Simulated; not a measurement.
# Ba2Ti2O6, r2SCAN: a self-consistent calculation at fixed positions

Program: an electronic-structure code (development build), plane waves with its own PAW datasets. The cell matches entry 9014743 of the Crystallography Open Database, at 0.982 times its volume per atom.

## Input

Lengths are in Å, energies in eV and positions fractional. Keys for the starting density, mixing and convergence are left out.

```yaml
crystal:
  lattice:
    - [3.99047392, 0.01115188, 3.97926241]
    - [0.0111817, 3.97927234, 0.0]
    - [3.96811053, -0.01115188, -3.97926241]
  atoms:
    - { symbol: Ba, position: [0.0, 0.0, 0.0] }
    - { symbol: Ba, position: [0.5, 0.0, 0.5] }
    - { symbol: Ti, position: [0.4872, 0.4872, 0.0] }
    - { symbol: Ti, position: [0.9872, 0.4872, 0.5] }
    - { symbol: O, position: [0.2651, 0.5109, 0.2458] }
    - { symbol: O, position: [0.7651, 0.5109, 0.7458] }
    - { symbol: O, position: [0.2651, 0.5109, 0.7542] }
    - { symbol: O, position: [0.7651, 0.5109, 0.2542] }
    - { symbol: O, position: [0.0109, 0.0193, 0.5] }
    - { symbol: O, position: [0.5109, 0.0193, 0.0] }
kpoints:
  mp_grid: { grid: [3, 5, 3], shift: [0.5, 0.0, 0.0] }
magnetization:
  spin_polarized: true
scf:
  occupations: { method: fermi_dirac }
hamiltonian:
  pseudopotentials: { kind: paw }
  xc: r2scan
basis:
  ecutwfc: 500
```

## Result

- Free energy: -20367.6138 eV per cell, -2036.7614 eV per atom (its zero depends on the PAW datasets)
- Energy extrapolated to zero smearing: -20367.6138 eV per cell
- Valence electrons: 80
- k-points at the start of the run: 16
- Spin: collinear, with every site's spin moment under 0.01 μB

Electrons near each atom are the smooth valence density's integral over a sphere (radii in Å: Ba 1.40, Ti 1.40, O 0.95). The spheres may overlap, only waves up to 11 Å⁻¹ are summed, and the values aren't ionic charges.

| Atom | Electrons |
|---|---|
| Ba 1 | 7.45 |
| Ba 2 | 7.45 |
| Ti 3 | 11.99 |
| Ti 4 | 11.99 |
| O 5 | 5.77 |
| O 6 | 5.77 |
| O 7 | 5.77 |
| O 8 | 5.77 |
| O 9 | 5.77 |
| O 10 | 5.77 |

Long-wave Fourier components of the smooth valence density, as its integral over the cell times exp(-iG·r), in electrons:

| h k l | d, Å | Re | Im |
|---|---|---|---|
| 1 0 1 | 3.979 | -17.0 | -1.26 |
| 1 0 -1 | 3.979 | -17.0 | -1.26 |
| 0 1 0 | 3.979 | -17.0 | -1.26 |
| 2 0 0 | 2.818 | 11.0 | 4.38 |
| 1 1 1 | 2.818 | 11.0 | 4.38 |
| 1 1 -1 | 2.818 | 11.0 | 4.38 |
| 0 0 2 | 2.810 | 10.9 | 0.00 |
| 1 -1 1 | 2.810 | 10.9 | 0.00 |
| 1 -1 -1 | 2.810 | 10.9 | 0.00 |
| 2 1 0 | 2.304 | 13.7 | -8.42 |
| 0 1 2 | 2.295 | 14.0 | -2.82 |
| 0 1 -2 | 2.295 | 14.0 | -2.82 |
| 2 -1 0 | 2.295 | 14.0 | -2.82 |
| 2 0 2 | 1.990 | 29.1 | -1.66 |

This state isn't known to be the ground state.
